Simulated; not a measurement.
# RuSr2H6B, a composed functional: a self-consistent calculation at fixed positions

Program: an electronic-structure code (development build), plane waves with its own PAW datasets. The cell is a crystal's, with a point defect. It was generated, and needn't be a real material.

## Input

Lengths are in Å, energies in eV and positions fractional. Keys for the starting density, mixing and convergence are left out.

```yaml
crystal:
  lattice:
    - [0.028382, 4.066562, 3.927992]
    - [3.796538, 0.062786, 3.893589]
    - [3.838633, 4.074254, 0.02069]
  atoms:
    - { symbol: Ru, position: [0.007404, 0.017033, 0.983909] }
    - { symbol: Sr, position: [0.268225, 0.237738, 0.255366] }
    - { symbol: Sr, position: [0.775758, 0.744882, 0.755809] }
    - { symbol: H, position: [0.787984, 0.225151, 0.221201] }
    - { symbol: H, position: [0.201187, 0.782552, 0.22769] }
    - { symbol: H, position: [0.208352, 0.780866, 0.783622] }
    - { symbol: H, position: [0.780728, 0.221342, 0.764889] }
    - { symbol: H, position: [0.232312, 0.220701, 0.768439] }
    - { symbol: H, position: [0.775246, 0.777968, 0.229962] }
    - { symbol: B, position: [0.378949, 0.531301, 0.621831] }
kpoints:
  mp_grid: { grid: [4, 4, 4], shift: [0.0, 0.0, 0.0] }
magnetization:
  spin_polarized: false
scf:
  occupations: { method: fermi_dirac }
  lower_state_search: "off"
hamiltonian:
  pseudopotentials: { kind: paw }
  xc:
    exchange: { pbe: { weight: 1.0, kappa: 1.148, mu: 0.236 } }
    correlation: pbesol
basis:
  ecutwfc: 420
```

## Result

- Free energy: -13289.5566 eV per cell, -1328.9557 eV per atom (its zero depends on the PAW datasets)
- Energy extrapolated to zero smearing: -13289.5113 eV per cell
- Valence electrons: 45
- k-points at the start of the run: 36
- Spin: not polarised

Electrons near each atom are the smooth valence density's integral over a sphere (radii in Å: Ru 1.40, Sr 1.40, H 0.66, B 1.15). The spheres may overlap, only waves up to 11 Å⁻¹ are summed, and the values aren't ionic charges.

| Atom | Electrons |
|---|---|
| Ru 1 | 15.58 |
| Sr 2 | 8.02 |
| Sr 3 | 8.04 |
| H 4 | 0.69 |
| H 5 | 0.66 |
| H 6 | 0.73 |
| H 7 | 0.65 |
| H 8 | 0.70 |
| H 9 | 0.65 |
| B 10 | 2.25 |

Long-wave Fourier components of the smooth valence density, as its integral over the cell times exp(-iG·r), in electrons:

| h k l | d, Å | Re | Im |
|---|---|---|---|
| 1 1 1 | 4.557 | 10.9 | -0.20 |
| 0 0 1 | 4.528 | 12.0 | 2.67 |
| 1 0 0 | 4.514 | 12.6 | -1.98 |
| 0 1 0 | 4.463 | 11.8 | -0.98 |
| 1 0 1 | 4.038 | 3.52 | 2.66 |
| 1 1 0 | 3.900 | 3.03 | 0.24 |
| 0 1 1 | 3.803 | 2.73 | -1.71 |
| 2 1 1 | 2.825 | 17.1 | -2.61 |
| 1 1 2 | 2.794 | 16.8 | -1.82 |
| 0 1 -1 | 2.786 | 16.8 | -0.52 |
| 1 -1 0 | 2.744 | 16.5 | -0.34 |
| 1 0 -1 | 2.728 | 15.8 | -1.01 |
| 1 2 1 | 2.718 | 16.7 | -2.19 |
| 2 1 2 | 2.434 | 7.04 | -0.11 |

This state isn't known to be the ground state.
